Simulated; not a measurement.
# TlKO6Li6, r2SCAN: a self-consistent calculation at fixed positions

Program: an electronic-structure code (development build), plane waves with its own PAW datasets. The cell is a known structure type with other elements put in, at an estimated volume, with no exact symmetry. It was generated, and needn't be a real material.

## Input

Lengths are in Å, energies in eV and positions fractional. Keys for the starting density, mixing and convergence are left out.

```yaml
crystal:
  lattice:
    - [4.17041795, 2.41539666, 2.41431117]
    - [-4.15769944, 2.41946776, 2.38823097]
    - [0.00988507, -4.81997898, 2.38639578]
  atoms:
    - { symbol: Tl, position: [0.995427, 0.999801, 0.003145] }
    - { symbol: K, position: [0.497944, 0.500194, 0.499833] }
    - { symbol: O, position: [0.275584, 0.914675, 0.279317] }
    - { symbol: O, position: [0.27148, 0.27245, 0.905527] }
    - { symbol: O, position: [0.906045, 0.276493, 0.277277] }
    - { symbol: O, position: [0.71819, 0.085272, 0.713218] }
    - { symbol: O, position: [0.086861, 0.716758, 0.721135] }
    - { symbol: O, position: [0.717249, 0.720315, 0.090617] }
    - { symbol: Li, position: [0.658361, 0.341313, 0.995563] }
    - { symbol: Li, position: [0.004204, 0.650351, 0.344173] }
    - { symbol: Li, position: [0.343815, 0.999301, 0.655216] }
    - { symbol: Li, position: [0.348619, 0.65033, 0.005121] }
    - { symbol: Li, position: [0.999951, 0.346438, 0.653958] }
    - { symbol: Li, position: [0.649899, 0.001856, 0.351082] }
kpoints:
  mp_grid: { grid: [4, 4, 4], shift: [0.0, 0.0, 0.0] }
magnetization:
  spin_polarized: false
scf:
  occupations: { method: fermi_dirac }
  lower_state_search: "off"
hamiltonian:
  pseudopotentials: { kind: paw }
  xc: r2scan
basis:
  ecutwfc: 500
```

## Result

- Free energy: -17648.7810 eV per cell, -1260.6272 eV per atom (its zero depends on the PAW datasets)
- Energy extrapolated to zero smearing: -17648.7040 eV per cell
- Valence electrons: 76
- k-points at the start of the run: 36
- Spin: not polarised

Electrons near each atom are the smooth valence density's integral over a sphere (radii in Å: Tl 1.40, K 1.40, O 0.95, Li 1.40). The spheres may overlap, only waves up to 11 Å⁻¹ are summed, and the values aren't ionic charges.

| Atom | Electrons |
|---|---|
| Tl 1 | 11.75 |
| K 2 | 7.86 |
| O 3 | 5.69 |
| O 4 | 5.68 |
| O 5 | 5.70 |
| O 6 | 5.69 |
| O 7 | 5.67 |
| O 8 | 5.68 |
| Li 9 | 3.86 |
| Li 10 | 3.89 |
| Li 11 | 3.95 |
| Li 12 | 3.90 |
| Li 13 | 3.99 |
| Li 14 | 4.04 |

Long-wave Fourier components of the smooth valence density, as its integral over the cell times exp(-iG·r), in electrons:

| h k l | d, Å | Re | Im |
|---|---|---|---|
| 1 0 0 | 5.112 | 7.86 | 0.25 |
| 0 0 1 | 5.090 | 7.37 | -0.11 |
| 0 1 0 | 5.086 | 8.01 | -0.18 |
| 0 1 -1 | 4.177 | 4.78 | 0.32 |
| 1 0 -1 | 4.173 | 5.07 | 0.19 |
| 1 -1 0 | 4.164 | 4.81 | 0.40 |
| 1 1 -1 | 3.238 | 13.5 | 0.31 |
| 1 -1 1 | 3.231 | 13.5 | 0.08 |
| 1 1 0 | 3.224 | 9.91 | -0.04 |
| 1 0 1 | 3.222 | 10.6 | 0.11 |
| 1 -1 -1 | 3.215 | 13.6 | 0.17 |
| 0 1 1 | 3.208 | 10.1 | -0.10 |
| 2 0 -1 | 2.558 | -12.4 | 0.04 |
| 2 0 0 | 2.556 | -0.84 | -0.32 |

This state isn't known to be the ground state.
